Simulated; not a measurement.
# Sr2MoMgO6, PBE0: a self-consistent calculation at fixed positions

Program: an electronic-structure code (development build), plane waves with its own PAW datasets. The cell matches entry 4001302 of the Crystallography Open Database, at 0.978 times its volume per atom. It carries a charge of -2 e.

## Input

Lengths are in Å, energies in eV and positions fractional. Keys for the starting density, mixing and convergence are left out.

```yaml
crystal:
  lattice:
    - [0.000367, 5.525143, 0.0]
    - [5.525679, 0.0, 0.0]
    - [2.761122, 2.761936, -3.93043]
  atoms:
    - { symbol: Sr, position: [0.2477, 0.7505, 0.5028] }
    - { symbol: Sr, position: [0.7523, 0.2495, 0.4972] }
    - { symbol: Mo, position: [0.0, 0.0, 0.0] }
    - { symbol: Mg, position: [0.5, 0.5, 0.0] }
    - { symbol: O, position: [0.25133, 0.23293, 0.51034] }
    - { symbol: O, position: [0.74867, 0.76707, 0.48966] }
    - { symbol: O, position: [0.20984, 0.26875, 0.009] }
    - { symbol: O, position: [0.79016, 0.73125, 0.991] }
    - { symbol: O, position: [0.27428, 0.78411, 0.98446] }
    - { symbol: O, position: [0.72572, 0.21589, 0.01554] }
kpoints:
  mp_grid: { grid: [2, 2, 3], shift: [0, 0, 0] }
magnetization:
  spin_polarized: false
scf:
  occupations: { method: fermi_dirac }
hamiltonian:
  pseudopotentials: { kind: paw }
  xc: pbe0
total_charge: -2
basis:
  ecutwfc: 420
```

## Result

The hybrid ran on the mesh above. Its free energy and density were then corrected to a 4×4×5 mesh, by adding the change that a PBE run showed between the two meshes.

- Free energy: -17364.5763 eV per cell, -1736.4576 eV per atom (its zero depends on the PAW datasets)
- Valence electrons: 82
- k-points at the start of the run: 8
- Spin: not polarised

Electrons near each atom are the smooth valence density's integral over a sphere (radii in Å: Sr 1.40, Mo 1.40, Mg 1.40, O 0.95). The spheres may overlap, only waves up to 11 Å⁻¹ are summed, and the values aren't ionic charges.

| Atom | Electrons |
|---|---|
| Sr 1 | 8.14 |
| Sr 2 | 8.14 |
| Mo 3 | 14.17 |
| Mg 4 | 10.30 |
| O 5 | 5.86 |
| O 6 | 5.86 |
| O 7 | 5.87 |
| O 8 | 5.87 |
| O 9 | 5.86 |
| O 10 | 5.86 |

Long-wave Fourier components of the smooth valence density, as the integral over the cell of the density times exp(-iG·r), in electrons:

| h k l | d, Å | Re | Im |
|---|---|---|---|
| 0 1 0 | 4.522 | 4.26 | 0.00 |
| 1 0 0 | 4.521 | 3.25 | 0.00 |
| 1 0 1 | 4.520 | 4.43 | 0.00 |
| 0 1 1 | 4.519 | 0.68 | 0.00 |
| 0 0 1 | 3.930 | 15.8 | 0.00 |
| 1 1 1 | 3.907 | 15.4 | 0.00 |
| 1 -1 0 | 3.907 | 15.0 | 0.00 |
| 1 1 0 | 2.772 | 13.0 | 0.00 |
| 1 -1 1 | 2.771 | 13.2 | 0.00 |
| 1 -1 -1 | 2.771 | 13.0 | 0.00 |
| 1 1 2 | 2.770 | 13.6 | 0.00 |
| 0 2 1 | 2.763 | 14.2 | 0.00 |
| 2 0 1 | 2.763 | 14.7 | 0.00 |
| 0 1 -1 | 2.368 | -0.07 | 0.00 |

This state isn't known to be the ground state.
